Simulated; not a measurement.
# MgPNi3, PBE0: a self-consistent calculation at fixed positions

Program: an electronic-structure code (development build), plane waves with its own PAW datasets. The cell is a known structure type with other elements put in, then strained and with its atoms displaced. It was generated, and needn't be a real material.

## Input

Lengths are in Å, energies in eV and positions fractional. Keys for the starting density, mixing and convergence are left out.

```yaml
crystal:
  lattice:
    - [3.967364, 0.037675, -0.126465]
    - [0.037675, 4.132598, 0.064707]
    - [-0.126465, 0.064707, 4.029425]
  atoms:
    - { symbol: Mg, position: [0.000483, 0.009276, 0.002261] }
    - { symbol: P, position: [0.505544, 0.517383, 0.501574] }
    - { symbol: Ni, position: [0.971303, 0.483927, 0.497871] }
    - { symbol: Ni, position: [0.508881, 0.003765, 0.51009] }
    - { symbol: Ni, position: [0.485359, 0.496183, 0.00484] }
kpoints:
  mp_grid: { grid: [3, 3, 3], shift: [0, 0, 0] }
magnetization:
  spin_polarized: false
scf:
  occupations: { method: gaussian, width: 0.2425 }
hamiltonian:
  pseudopotentials: { kind: paw }
  xc: pbe0
basis:
  ecutwfc: 420
```

## Result

The hybrid ran on the mesh above. Its free energy and density were then corrected to a 5×4×5 mesh, by adding the change that a PBE run showed between the two meshes.

- Free energy: -20194.8749 eV per cell, -4038.9750 eV per atom (its zero depends on the PAW datasets)
- Valence electrons: 69
- k-points at the start of the run: 14
- Spin: not polarised

Electrons near each atom are the smooth valence density's integral over a sphere (radii in Å: Mg 1.40, P 1.39, Ni 1.38). The spheres may overlap, only waves up to 11 Å⁻¹ are summed, and the values aren't ionic charges.

| Atom | Electrons |
|---|---|
| Mg 1 | 8.85 |
| P 2 | 6.86 |
| Ni 3 | 18.31 |
| Ni 4 | 18.09 |
| Ni 5 | 18.18 |

Long-wave Fourier components of the smooth valence density, as its integral over the cell times exp(-iG·r), in electrons:

| h k l | d, Å | Re | Im |
|---|---|---|---|
| 0 1 0 | 4.130 | -10.2 | -2.45 |
| 0 0 1 | 4.022 | -10.2 | 0.22 |
| 1 0 0 | 3.961 | -10.3 | 2.29 |
| 0 1 1 | 2.930 | -4.94 | 2.09 |
| 1 0 -1 | 2.916 | -4.58 | -3.81 |
| 1 1 0 | 2.888 | -4.43 | -1.83 |
| 0 1 -1 | 2.836 | -4.91 | -0.58 |
| 1 -1 0 | 2.830 | -4.88 | 0.77 |
| 1 0 1 | 2.736 | -4.70 | -5.10 |
| 1 -1 -1 | 2.392 | 41.4 | 2.75 |
| 1 1 -1 | 2.373 | 40.7 | 4.59 |
| 1 1 1 | 2.320 | 40.0 | 2.45 |
| 1 -1 1 | 2.244 | 39.8 | 0.64 |
| 0 2 0 | 2.065 | 38.4 | 1.40 |

This state isn't known to be the ground state.
